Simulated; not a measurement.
# Pd4Sb4Se4, PBE: a self-consistent calculation at fixed positions

Program: an electronic-structure code (development build), plane waves with its own PAW datasets. The cell is strained, with displaced atoms. It was generated, and needn't be a real material.

## Input

Lengths are in Å, energies in eV and positions fractional. Keys for the starting density, mixing and convergence are left out.

```yaml
crystal:
  lattice:
    - [6.455987, -0.002744, 0.179254]
    - [-0.002744, 6.38299, 0.060152]
    - [0.179254, 0.060152, 6.376821]
  atoms:
    - { symbol: Pd, position: [0.030069, 0.016555, 0.975805] }
    - { symbol: Pd, position: [0.501329, 0.032289, 0.49842] }
    - { symbol: Pd, position: [0.495217, 0.489952, 0.993147] }
    - { symbol: Pd, position: [0.012881, 0.491633, 0.51623] }
    - { symbol: Sb, position: [0.624824, 0.623059, 0.628762] }
    - { symbol: Sb, position: [0.880329, 0.389117, 0.133207] }
    - { symbol: Sb, position: [0.117372, 0.881708, 0.36261] }
    - { symbol: Sb, position: [0.358708, 0.140696, 0.879442] }
    - { symbol: Se, position: [0.407146, 0.384852, 0.396308] }
    - { symbol: Se, position: [0.13801, 0.581161, 0.880578] }
    - { symbol: Se, position: [0.877195, 0.111678, 0.626345] }
    - { symbol: Se, position: [0.615333, 0.916917, 0.134363] }
kpoints:
  mp_grid: { grid: [3, 3, 3], shift: [0.0, 0.5, 0.0] }
magnetization:
  spin_polarized: false
scf:
  occupations: { method: fermi_dirac }
  lower_state_search: "off"
hamiltonian:
  pseudopotentials: { kind: paw }
  xc: pbe
basis:
  ecutwfc: 420
```

## Result

- Free energy: -75709.1536 eV per cell, -6309.0961 eV per atom (its zero depends on the PAW datasets)
- Energy extrapolated to zero smearing: -75709.0749 eV per cell
- Valence electrons: 196
- k-points at the start of the run: 14
- Spin: not polarised

Electrons near each atom are the smooth valence density's integral over a sphere (radii in Å: Pd 1.40, Sb 1.40, Se 1.40). The spheres may overlap, only waves up to 11 Å⁻¹ are summed, and the values aren't ionic charges.

| Atom | Electrons |
|---|---|
| Pd 1 | 17.50 |
| Pd 2 | 17.41 |
| Pd 3 | 17.44 |
| Pd 4 | 17.33 |
| Sb 5 | 13.09 |
| Sb 6 | 13.05 |
| Sb 7 | 13.01 |
| Sb 8 | 13.29 |
| Se 9 | 15.10 |
| Se 10 | 15.09 |
| Se 11 | 15.01 |
| Se 12 | 14.94 |

Long-wave Fourier components of the smooth valence density, as its integral over the cell times exp(-iG·r), in electrons:

| h k l | d, Å | Re | Im |
|---|---|---|---|
| 1 0 0 | 6.448 | -1.82 | -4.78 |
| 0 1 0 | 6.382 | -1.68 | -12.0 |
| 0 0 1 | 6.369 | -0.83 | 4.04 |
| 1 0 1 | 4.663 | 5.20 | 0.16 |
| 0 1 1 | 4.551 | 1.94 | -2.76 |
| 1 -1 0 | 4.540 | 1.42 | 2.43 |
| 1 1 0 | 4.532 | -0.48 | 7.08 |
| 0 1 -1 | 4.466 | -2.77 | 5.51 |
| 1 0 -1 | 4.410 | -1.27 | -12.4 |
| 1 1 1 | 3.788 | 17.5 | -3.68 |
| 1 -1 1 | 3.743 | 13.4 | 7.77 |
| 1 -1 -1 | 3.652 | 23.4 | -3.77 |
| 1 1 -1 | 3.604 | 15.7 | -6.67 |
| 2 0 0 | 3.224 | 52.0 | -6.94 |

This state isn't known to be the ground state.
